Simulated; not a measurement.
# Rh2Ti2O6, r2SCAN: a self-consistent calculation at fixed positions

Program: an electronic-structure code (development build), plane waves with its own PAW datasets. The cell is a known structure type with other elements put in, then strained and with its atoms displaced. It was generated, and needn't be a real material.

## Input

Lengths are in Å, energies in eV and positions fractional. Keys for the starting density, mixing and convergence are left out.

```yaml
crystal:
  lattice:
    - [2.466904, 4.373133, 0.105148]
    - [-2.609472, 4.455445, 0.086395]
    - [0.064656, -2.841823, 4.616954]
  atoms:
    - { symbol: Rh, position: [0.343506, 0.36772, 0.045763] }
    - { symbol: Rh, position: [0.638741, 0.6727, 0.954467] }
    - { symbol: Ti, position: [0.150634, 0.154969, 0.433475] }
    - { symbol: Ti, position: [0.869858, 0.874495, 0.564341] }
    - { symbol: O, position: [0.536757, 0.958337, 0.737598] }
    - { symbol: O, position: [0.235788, 0.536193, 0.726641] }
    - { symbol: O, position: [0.931096, 0.214087, 0.695328] }
    - { symbol: O, position: [0.439114, 0.05744, 0.260835] }
    - { symbol: O, position: [0.783579, 0.455327, 0.268924] }
    - { symbol: O, position: [0.038162, 0.784965, 0.253812] }
kpoints:
  mp_grid: { grid: [4, 4, 4], shift: [0.0, 0.0, 0.5] }
magnetization:
  spin_polarized: false
scf:
  occupations: { method: fermi_dirac }
  lower_state_search: "off"
hamiltonian:
  pseudopotentials: { kind: paw }
  xc: r2scan
basis:
  ecutwfc: 500
```

## Result

- Free energy: -21254.8316 eV per cell, -2125.4832 eV per atom (its zero depends on the PAW datasets)
- Energy extrapolated to zero smearing: -21254.7354 eV per cell
- Valence electrons: 94
- k-points at the start of the run: 32
- Spin: not polarised

Electrons near each atom are the smooth valence density's integral over a sphere (radii in Å: Rh 1.40, Ti 1.40, O 0.95). The spheres may overlap, only waves up to 11 Å⁻¹ are summed, and the values aren't ionic charges.

| Atom | Electrons |
|---|---|
| Rh 1 | 16.38 |
| Rh 2 | 16.40 |
| Ti 3 | 12.24 |
| Ti 4 | 12.13 |
| O 5 | 5.77 |
| O 6 | 5.78 |
| O 7 | 5.86 |
| O 8 | 5.82 |
| O 9 | 5.76 |
| O 10 | 5.79 |

Long-wave Fourier components of the smooth valence density, as its integral over the cell times exp(-iG·r), in electrons:

| h k l | d, Å | Re | Im |
|---|---|---|---|
| 0 0 1 | 4.677 | 5.08 | -0.50 |
| 0 1 0 | 4.270 | -1.67 | 0.07 |
| 1 0 0 | 4.178 | -3.02 | -1.49 |
| 1 1 -1 | 4.155 | -3.73 | -0.44 |
| 1 1 0 | 3.809 | -14.6 | 1.26 |
| 0 1 -1 | 3.740 | -16.1 | 2.89 |
| 1 0 -1 | 3.643 | -17.7 | 0.73 |
| 0 1 1 | 2.777 | -24.0 | 4.41 |
| 1 0 1 | 2.767 | -25.8 | -1.82 |
| 1 1 -2 | 2.689 | -22.3 | 3.68 |
| 1 2 -1 | 2.580 | 16.8 | -6.39 |
| 1 -1 0 | 2.537 | 20.0 | 3.07 |
| 2 1 -1 | 2.508 | 20.5 | -3.49 |
| 1 1 1 | 2.416 | -4.68 | 2.02 |

This state isn't known to be the ground state.
